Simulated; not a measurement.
# B4Tb2, PBE +U: a self-consistent calculation at fixed positions

Program: an electronic-structure code (development build), plane waves with its own PAW datasets. The cell matches entry 1510844 of the Crystallography Open Database, at 0.967 times its volume per atom.

## Input

Lengths are in Å, energies in eV and positions fractional. Keys for the starting density, mixing and convergence are left out.

```yaml
crystal:
  lattice:
    - [1.6300636, 2.82335344, 0.0]
    - [-1.6300636, 2.82335344, 3.84612525]
    - [3.26012721, 0.0, 3.84612525]
  atoms:
    - { symbol: B, position: [0.25, 0.4167, 0.0833] }
    - { symbol: B, position: [0.75, 0.9167, 0.5833] }
    - { symbol: B, position: [0.24995, 0.08335, 0.41665] }
    - { symbol: B, position: [0.74995, 0.58335, 0.91665] }
    - { symbol: Tb, position: [0.0, 0.0, 0.0], spin: 6.0 }
    - { symbol: Tb, position: [0.5, 0.5, 0.5], spin: 6.0 }
kpoints:
  mp_grid: { grid: [6, 4, 4], shift: [0.5, 0.0, 0.0] }
magnetization:
  spin_polarized: true
scf:
  occupations: { method: fermi_dirac }
hamiltonian:
  pseudopotentials: { kind: paw }
  xc: pbe
  hubbard:
    projectors: all-electron-ortho-atomic
    sites: [{ species: Tb, l: f, u_eff: 7.18 }]
basis:
  ecutwfc: 420
```

## Result

- Free energy: -20513.3492 eV per cell, -3418.8915 eV per atom (its zero depends on the PAW datasets)
- Energy extrapolated to zero smearing: -20513.3087 eV per cell
- Valence electrons: 50
- k-points at the start of the run: 48 (the crystal's symmetry wasn't imposed)
- Spin: collinear
- Total spin moment of the cell: about 12.5 μB

Electrons near each atom are the smooth valence density's integral over a sphere (radii in Å: B 1.15, Tb 1.40). The spheres may overlap, only waves up to 11 Å⁻¹ are summed, and the values aren't ionic charges. The spin moments are the program's own, from other spheres that don't overlap.

| Atom | Electrons | Spin moment, μB |
|---|---|---|
| B 1 | 3.02 | -0.01 |
| B 2 | 3.02 | -0.01 |
| B 3 | 3.02 | -0.01 |
| B 4 | 3.02 | -0.01 |
| Tb 5 | 17.02 | 6.06 |
| Tb 6 | 17.02 | 6.06 |

Long-wave Fourier components of the smooth valence density, as its integral over the cell times exp(-iG·r), in electrons:

| h k l | d, Å | Re | Im |
|---|---|---|---|
| 0 1 1 | 3.846 | 19.6 | 0.00 |
| 1 1 0 | 2.823 | 19.3 | 0.00 |
| 0 1 -1 | 2.823 | 19.3 | 0.00 |
| 1 0 1 | 2.823 | 19.3 | 0.00 |
| 1 0 -1 | 2.276 | 19.3 | 0.00 |
| 1 2 1 | 2.276 | 19.3 | 0.00 |
| 0 0 2 | 2.276 | 19.3 | 0.00 |
| 1 1 2 | 2.276 | 19.3 | 0.00 |
| 0 2 0 | 2.276 | 19.3 | 0.00 |
| 1 -1 0 | 2.276 | 19.3 | 0.00 |
| 0 2 2 | 1.923 | 15.8 | 0.00 |
| 0 1 -2 | 1.828 | -0.02 | 0.00 |
| 0 2 -1 | 1.828 | 0.02 | 0.00 |
| 1 0 -2 | 1.640 | 0.03 | 0.00 |

This state isn't known to be the ground state. An open f shell has many self-consistent states, and a run often ends in a higher one.
